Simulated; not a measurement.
# Ti4C4O12, PBE: a self-consistent calculation at fixed positions

Program: an electronic-structure code (development build), plane waves with its own PAW datasets. The cell is a known structure type with other elements put in, at an estimated volume. It was generated, and needn't be a real material.

## Input

Lengths are in Å, energies in eV and positions fractional. Keys for the starting density, mixing and convergence are left out.

```yaml
crystal:
  lattice:
    - [4.42191423, 0.0, 0.0]
    - [-2.21095662, 3.82949073, 0.0]
    - [0.0, -5.10598168, 8.49922134]
  atoms:
    - { symbol: Ti, position: [0.0, 0.0, 0.0], spin: 1.0 }
    - { symbol: Ti, position: [0.0, 0.0, 0.5], spin: -1.0 }
    - { symbol: Ti, position: [0.5, 0.0, 0.25], spin: 1.0 }
    - { symbol: Ti, position: [0.5, 0.0, 0.75], spin: -1.0 }
    - { symbol: C, position: [0.25, 0.5, 0.375], spin: 0.0 }
    - { symbol: C, position: [0.25, 0.5, 0.875], spin: 0.0 }
    - { symbol: C, position: [0.75, 0.5, 0.125], spin: 0.0 }
    - { symbol: C, position: [0.75, 0.5, 0.625], spin: 0.0 }
    - { symbol: O, position: [0.5387, 0.5, 0.375], spin: 0.0 }
    - { symbol: O, position: [0.5387, 0.5, 0.875], spin: 0.0 }
    - { symbol: O, position: [0.25, 0.7887, 0.375], spin: 0.0 }
    - { symbol: O, position: [0.25, 0.7887, 0.875], spin: 0.0 }
    - { symbol: O, position: [0.9613, 0.2113, 0.375], spin: 0.0 }
    - { symbol: O, position: [0.9613, 0.2113, 0.875], spin: 0.0 }
    - { symbol: O, position: [0.4613, 0.5, 0.125], spin: 0.0 }
    - { symbol: O, position: [0.4613, 0.5, 0.625], spin: 0.0 }
    - { symbol: O, position: [0.75, 0.2113, 0.125], spin: 0.0 }
    - { symbol: O, position: [0.75, 0.2113, 0.625], spin: 0.0 }
    - { symbol: O, position: [0.0387, 0.7887, 0.125], spin: 0.0 }
    - { symbol: O, position: [0.0387, 0.7887, 0.625], spin: 0.0 }
kpoints:
  mp_grid: { grid: [5, 6, 2], shift: [0.5, 0.5, 0.5] }
magnetization:
  spin_polarized: true
scf:
  occupations: { method: fermi_dirac }
hamiltonian:
  pseudopotentials: { kind: paw }
  xc: pbe
basis:
  ecutwfc: 420
```

## Result

- Free energy: -17804.6562 eV per cell, -890.2328 eV per atom (its zero depends on the PAW datasets)
- Energy extrapolated to zero smearing: -17804.4922 eV per cell
- Valence electrons: 136
- k-points at the start of the run: 30
- Spin: collinear
- Total spin moment of the cell: about 0.0 μB

Electrons near each atom are the smooth valence density's integral over a sphere (radii in Å: Ti 1.40, C 1.06, O 0.95). The spheres may overlap, only waves up to 11 Å⁻¹ are summed, and the values aren't ionic charges. The spin moments are the program's own, from other spheres that don't overlap.

| Atom | Electrons | Spin moment, μB |
|---|---|---|
| Ti 1 | 12.76 | 0.49 |
| Ti 2 | 12.76 | -0.49 |
| Ti 3 | 12.76 | 0.49 |
| Ti 4 | 12.76 | -0.49 |
| C 5 | 6.21 | 0.00 |
| C 6 | 6.21 | 0.00 |
| C 7 | 6.21 | 0.06 |
| C 8 | 6.21 | -0.06 |
| O 9 | 6.18 | 0.00 |
| O 10 | 6.18 | 0.00 |
| O 11 | 6.18 | 0.00 |
| O 12 | 6.18 | 0.00 |
| O 13 | 6.18 | 0.00 |
| O 14 | 6.18 | 0.00 |
| O 15 | 6.18 | 0.00 |
| O 16 | 6.18 | 0.00 |
| O 17 | 6.18 | 0.00 |
| O 18 | 6.18 | 0.00 |
| O 19 | 6.18 | 0.00 |
| O 20 | 6.18 | 0.00 |

Long-wave Fourier components of the smooth valence density, as its integral over the cell times exp(-iG·r), in electrons:

| h k l | d, Å | Re | Im |
|---|---|---|---|
| 1 0 -2 | 3.283 | 12.6 | 0.00 |
| 1 -1 2 | 3.283 | 12.6 | 0.00 |
| 0 1 0 | 3.283 | 12.6 | 0.00 |
| 0 1 -4 | 2.450 | 39.1 | 0.00 |
| 1 0 2 | 2.450 | 39.1 | 0.00 |
| 1 -1 -2 | 2.450 | 39.1 | 0.00 |
| 2 -1 0 | 2.211 | 8.82 | 0.00 |
| 1 1 -2 | 2.211 | 8.82 | 0.00 |
| 1 -2 2 | 2.211 | 8.82 | 0.00 |
| 0 0 4 | 2.125 | -23.2 | 0.00 |
| 2 -1 -2 | 1.961 | 29.1 | 0.00 |
| 2 -1 2 | 1.961 | -29.1 | 0.00 |
| 1 1 0 | 1.961 | 29.1 | 0.00 |
| 1 1 -4 | 1.961 | -29.1 | 0.00 |

This state isn't known to be the ground state.
